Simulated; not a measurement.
# Ba2In4Ir2, PBE: a self-consistent calculation at fixed positions

Program: an electronic-structure code (development build), plane waves with its own PAW datasets. The cell is strained, with displaced atoms. It was generated, and needn't be a real material.

## Input

Lengths are in Å, energies in eV and positions fractional. Keys for the starting density, mixing and convergence are left out.

```yaml
crystal:
  lattice:
    - [4.311702, -0.006059, -0.065481]
    - [2.163719, -5.752519, -0.020744]
    - [0.119056, 0.016797, -8.143038]
  atoms:
    - { symbol: Ba, position: [0.072795, 0.855529, 0.735897] }
    - { symbol: Ba, position: [0.876731, 0.120288, 0.258545] }
    - { symbol: In, position: [0.358259, 0.289445, 0.951082] }
    - { symbol: In, position: [0.691141, 0.688358, 0.478106] }
    - { symbol: In, position: [0.59421, 0.676211, 0.039599] }
    - { symbol: In, position: [0.334202, 0.327725, 0.545131] }
    - { symbol: Ir, position: [0.777965, 0.424042, 0.749843] }
    - { symbol: Ir, position: [0.233065, 0.542041, 0.255198] }
kpoints:
  mp_grid: { grid: [5, 3, 3], shift: [0.0, 0.5, 0.5] }
magnetization:
  spin_polarized: false
scf:
  occupations: { method: fermi_dirac, width: 0.0395 }
  lower_state_search: "off"
hamiltonian:
  pseudopotentials: { kind: paw }
  xc: pbe
basis:
  ecutwfc: 420
```

## Result

- Free energy: -58162.9871 eV per cell, -7270.3734 eV per atom (its zero depends on the PAW datasets)
- Energy extrapolated to zero smearing: -58162.9807 eV per cell
- Valence electrons: 106
- k-points at the start of the run: 23
- Spin: not polarised

Electrons near each atom are the smooth valence density's integral over a sphere (radii in Å: Ba 1.40, In 1.40, Ir 1.40). The spheres may overlap, only waves up to 11 Å⁻¹ are summed, and the values aren't ionic charges.

| Atom | Electrons |
|---|---|
| Ba 1 | 7.47 |
| Ba 2 | 7.45 |
| In 3 | 11.53 |
| In 4 | 11.61 |
| In 5 | 11.55 |
| In 6 | 11.63 |
| Ir 7 | 16.00 |
| Ir 8 | 15.95 |

Long-wave Fourier components of the smooth valence density, as its integral over the cell times exp(-iG·r), in electrons:

| h k l | d, Å | Re | Im |
|---|---|---|---|
| 0 0 1 | 8.140 | -2.07 | 2.35 |
| 0 1 0 | 5.749 | -34.5 | -2.52 |
| 0 1 -1 | 4.705 | -8.28 | -1.52 |
| 0 1 1 | 4.687 | 11.2 | -1.69 |
| 0 0 2 | 4.070 | -2.98 | -1.13 |
| 1 1 0 | 4.040 | -2.86 | 2.56 |
| 1 0 0 | 4.032 | -9.82 | -0.16 |
| 1 1 1 | 3.658 | 17.8 | -4.10 |
| 1 0 1 | 3.656 | -17.1 | -1.26 |
| 1 1 -1 | 3.581 | -9.70 | -2.92 |
| 1 0 -1 | 3.572 | 6.04 | -3.16 |
| 0 1 -2 | 3.329 | 1.14 | 1.93 |
| 0 1 2 | 3.315 | 6.73 | 3.98 |
| 1 0 2 | 2.908 | -22.6 | 0.74 |

This state isn't known to be the ground state.
